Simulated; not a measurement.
# Ni2P2, a composed functional: a self-consistent calculation at fixed positions

Program: an electronic-structure code (development build), plane waves with its own PAW datasets. The cell is a crystal's, with a point defect. It was generated, and needn't be a real material.

## Input

Lengths are in Å, energies in eV and positions fractional. Keys for the starting density, mixing and convergence are left out.

```yaml
crystal:
  lattice:
    - [0.013245, 3.850651, -0.016562]
    - [3.846265, 0.013245, -0.008281]
    - [1.939701, 1.95184, -4.665233]
  atoms:
    - { symbol: Ni, position: [0.770943, 0.247625, 0.506435] }
    - { symbol: Ni, position: [0.277216, 0.777758, 0.477947] }
    - { symbol: P, position: [0.378478, 0.370952, 0.251733] }
    - { symbol: P, position: [0.614694, 0.631101, 0.755547] }
kpoints:
  mp_grid: { grid: [3, 3, 3], shift: [0, 0, 0] }
magnetization:
  spin_polarized: false
scf:
  occupations: { method: fermi_dirac }
hamiltonian:
  pseudopotentials: { kind: paw }
  xc:
    exchange: pbe
    correlation: pbe
    exx: { coeff: 0.447, omega: 0.216 }
basis:
  ecutwfc: 420
```

## Result

The hybrid ran on the mesh above. Its free energy and density were then corrected to a 5×5×4 mesh, by adding the change that a PBE run showed between the two meshes.

- Free energy: -13185.8553 eV per cell, -3296.4638 eV per atom (its zero depends on the PAW datasets)
- Valence electrons: 46
- k-points at the start of the run: 14
- Spin: not polarised

Electrons near each atom are the smooth valence density's integral over a sphere (radii in Å: Ni 1.38, P 1.39). The spheres may overlap, only waves up to 11 Å⁻¹ are summed, and the values aren't ionic charges.

| Atom | Electrons |
|---|---|
| Ni 1 | 18.11 |
| Ni 2 | 18.13 |
| P 3 | 4.86 |
| P 4 | 4.68 |

Long-wave Fourier components of the smooth valence density, as its integral over the cell times exp(-iG·r), in electrons:

| h k l | d, Å | Re | Im |
|---|---|---|---|
| 0 0 1 | 4.653 | -31.5 | -1.56 |
| 1 0 1 | 3.569 | -5.20 | 0.22 |
| 0 1 1 | 3.560 | -3.54 | 0.11 |
| 0 1 0 | 3.549 | -0.32 | -0.21 |
| 1 0 0 | 3.547 | -3.93 | 0.01 |
| 1 1 1 | 2.731 | -23.0 | 4.73 |
| 1 -1 0 | 2.712 | -23.2 | 1.94 |
| 1 0 2 | 2.426 | 5.22 | -0.23 |
| 0 1 2 | 2.420 | -0.79 | -0.09 |
| 0 1 -1 | 2.409 | -3.11 | 0.59 |
| 1 0 -1 | 2.405 | 3.82 | -0.47 |
| 1 1 2 | 2.364 | 23.7 | -3.20 |
| 1 -1 1 | 2.346 | 23.4 | -0.54 |
| 1 1 0 | 2.346 | 23.0 | -5.44 |

This state isn't known to be the ground state.
